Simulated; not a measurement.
# Co2Ta2O6, r2SCAN +U: a self-consistent calculation at fixed positions

Program: an electronic-structure code (development build), plane waves with its own PAW datasets. The cell is a known structure type with other elements put in, at an estimated volume. It was generated, and needn't be a real material.

## Input

Lengths are in Å, energies in eV and positions fractional. Keys for the starting density, mixing and convergence are left out.

```yaml
crystal:
  lattice:
    - [3.61558025, 0.0, 0.0]
    - [0.0, 3.61558025, 0.0]
    - [0.0, 0.0, 7.23116049]
  atoms:
    - { symbol: Co, position: [0.0, 0.0, 0.0] }
    - { symbol: Co, position: [0.0, 0.0, 0.5] }
    - { symbol: Ta, position: [0.5, 0.5, 0.25] }
    - { symbol: Ta, position: [0.5, 0.5, 0.75] }
    - { symbol: O, position: [0.0, 0.5, 0.25] }
    - { symbol: O, position: [0.0, 0.5, 0.75] }
    - { symbol: O, position: [0.5, 0.0, 0.25] }
    - { symbol: O, position: [0.5, 0.0, 0.75] }
    - { symbol: O, position: [0.5, 0.5, 0.0] }
    - { symbol: O, position: [0.5, 0.5, 0.5] }
kpoints:
  mp_grid: { grid: [5, 5, 3], shift: [0.0, 0.0, 0.5] }
magnetization:
  spin_polarized: true
scf:
  occupations: { method: fermi_dirac }
hamiltonian:
  pseudopotentials: { kind: paw }
  xc: r2scan
  hubbard:
    projectors: all-electron-ortho-atomic
    sites: [{ species: Co, l: d, u_eff: 2.24 }]
total_charge: 1
basis:
  ecutwfc: 500
```

## Result

- Free energy: -33575.4656 eV per cell, -3357.5466 eV per atom (its zero depends on the PAW datasets)
- Energy extrapolated to zero smearing: -33575.4125 eV per cell
- Valence electrons: 95
- k-points at the start of the run: 38 (the crystal's symmetry wasn't imposed)
- Spin: collinear
- Total spin moment of the cell: about 5.0 μB

Electrons near each atom are the smooth valence density's integral over a sphere (radii in Å: Co 1.39, Ta 1.40, O 0.95). The spheres may overlap, only waves up to 11 Å⁻¹ are summed, and the values aren't ionic charges. The spin moments are the program's own, from other spheres that don't overlap.

| Atom | Electrons | Spin moment, μB |
|---|---|---|
| Co 1 | 15.70 | 2.37 |
| Co 2 | 15.70 | 2.37 |
| Ta 3 | 14.02 | -0.01 |
| Ta 4 | 14.02 | -0.01 |
| O 5 | 6.07 | 0.03 |
| O 6 | 6.07 | 0.03 |
| O 7 | 6.07 | 0.03 |
| O 8 | 6.07 | 0.03 |
| O 9 | 6.07 | 0.03 |
| O 10 | 6.07 | 0.03 |

Long-wave Fourier components of the smooth valence density, as its integral over the cell times exp(-iG·r), in electrons:

| h k l | d, Å | Re | Im |
|---|---|---|---|
| 0 1 0 | 3.616 | 1.46 | 0.00 |
| 1 0 0 | 3.616 | 1.46 | 0.00 |
| 0 0 2 | 3.616 | 1.46 | 0.00 |
| 1 1 0 | 2.557 | 25.5 | 0.00 |
| 1 -1 0 | 2.557 | 25.5 | 0.00 |
| 0 1 2 | 2.557 | 25.5 | 0.00 |
| 0 1 -2 | 2.557 | 25.5 | 0.00 |
| 1 0 2 | 2.557 | 25.5 | 0.00 |
| 1 0 -2 | 2.557 | 25.5 | 0.00 |
| 1 1 2 | 2.087 | 32.0 | 0.00 |
| 1 1 -2 | 2.087 | 32.1 | 0.00 |
| 1 -1 2 | 2.087 | 32.0 | 0.00 |
| 1 -1 -2 | 2.087 | 32.1 | 0.00 |
| 0 1 3 | 2.006 | 0.02 | 0.00 |

This state isn't known to be the ground state.
